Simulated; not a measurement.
# Ca7N2Tl3O, PBE: a self-consistent calculation at fixed positions

Program: an electronic-structure code (development build), plane waves with its own PAW datasets. The cell is a crystal's, with a point defect. It was generated, and needn't be a real material.

## Input

Lengths are in Å, energies in eV and positions fractional. Keys for the starting density, mixing and convergence are left out.

```yaml
crystal:
  lattice:
    - [4.751892, -0.088052, -0.183829]
    - [2.598414, -12.269806, 0.032441]
    - [0.183079, 0.049019, -5.094596]
  atoms:
    - { symbol: Ca, position: [0.043668, 0.985772, 0.020718] }
    - { symbol: "N", position: [0.126902, 0.779657, 0.033101] }
    - { symbol: "N", position: [0.977404, 0.177067, 0.988448] }
    - { symbol: Ca, position: [0.381354, 0.186469, 0.027267] }
    - { symbol: Ca, position: [0.596251, 0.791588, 0.016576] }
    - { symbol: Ca, position: [0.204575, 0.598639, 0.993621] }
    - { symbol: Ca, position: [0.818775, 0.402992, 0.013071] }
    - { symbol: Tl, position: [0.230535, 0.423443, 0.534836] }
    - { symbol: Tl, position: [0.716184, 0.5746, 0.525788] }
    - { symbol: Tl, position: [0.47577, 0.00074, 0.532257] }
    - { symbol: Ca, position: [0.112378, 0.798555, 0.482426] }
    - { symbol: Ca, position: [0.912897, 0.193766, 0.51308] }
    - { symbol: O, position: [0.294948, 0.396658, 0.041375] }
kpoints:
  mp_grid: { grid: [4, 2, 4], shift: [0.0, 0.0, 0.0] }
magnetization:
  spin_polarized: false
scf:
  occupations: { method: fermi_dirac }
  lower_state_search: "off"
hamiltonian:
  pseudopotentials: { kind: paw }
  xc: pbe
basis:
  ecutwfc: 420
```

## Result

- Free energy: -48392.6018 eV per cell, -3722.5078 eV per atom (its zero depends on the PAW datasets)
- Energy extrapolated to zero smearing: -48392.4981 eV per cell
- Valence electrons: 125
- k-points at the start of the run: 20
- Spin: not polarised

Electrons near each atom are the smooth valence density's integral over a sphere (radii in Å: Ca 1.40, N 1.02, Tl 1.40, O 0.95). The spheres may overlap, only waves up to 11 Å⁻¹ are summed, and the values aren't ionic charges.

| Atom | Electrons |
|---|---|
| Ca 1 | 8.56 |
| N 2 | 4.79 |
| N 3 | 4.78 |
| Ca 4 | 8.85 |
| Ca 5 | 8.59 |
| Ca 6 | 8.62 |
| Ca 7 | 8.54 |
| Tl 8 | 11.36 |
| Tl 9 | 11.42 |
| Tl 10 | 11.37 |
| Ca 11 | 8.53 |
| Ca 12 | 8.47 |
| O 13 | 5.58 |

Long-wave Fourier components of the smooth valence density, as its integral over the cell times exp(-iG·r), in electrons:

| h k l | d, Å | Re | Im |
|---|---|---|---|
| 0 1 0 | 12.217 | -5.01 | -1.85 |
| 0 2 0 | 6.109 | 5.58 | 2.35 |
| 0 0 1 | 5.083 | 7.72 | 0.21 |
| 0 1 -1 | 4.730 | 0.06 | -0.13 |
| 1 1 0 | 4.686 | -2.68 | -3.18 |
| 0 1 1 | 4.657 | 2.38 | -3.50 |
| 1 0 0 | 4.620 | 8.26 | -13.7 |
| 1 2 0 | 4.166 | 1.36 | -0.15 |
| 0 3 0 | 4.072 | -10.7 | -9.28 |
| 1 -1 0 | 4.031 | -1.20 | 2.37 |
| 0 2 -1 | 3.950 | -15.3 | -1.45 |
| 0 2 1 | 3.866 | -9.80 | 7.80 |
| 1 1 1 | 3.572 | 8.63 | 0.94 |
| 1 0 1 | 3.559 | 2.78 | -8.93 |

This state isn't known to be the ground state.
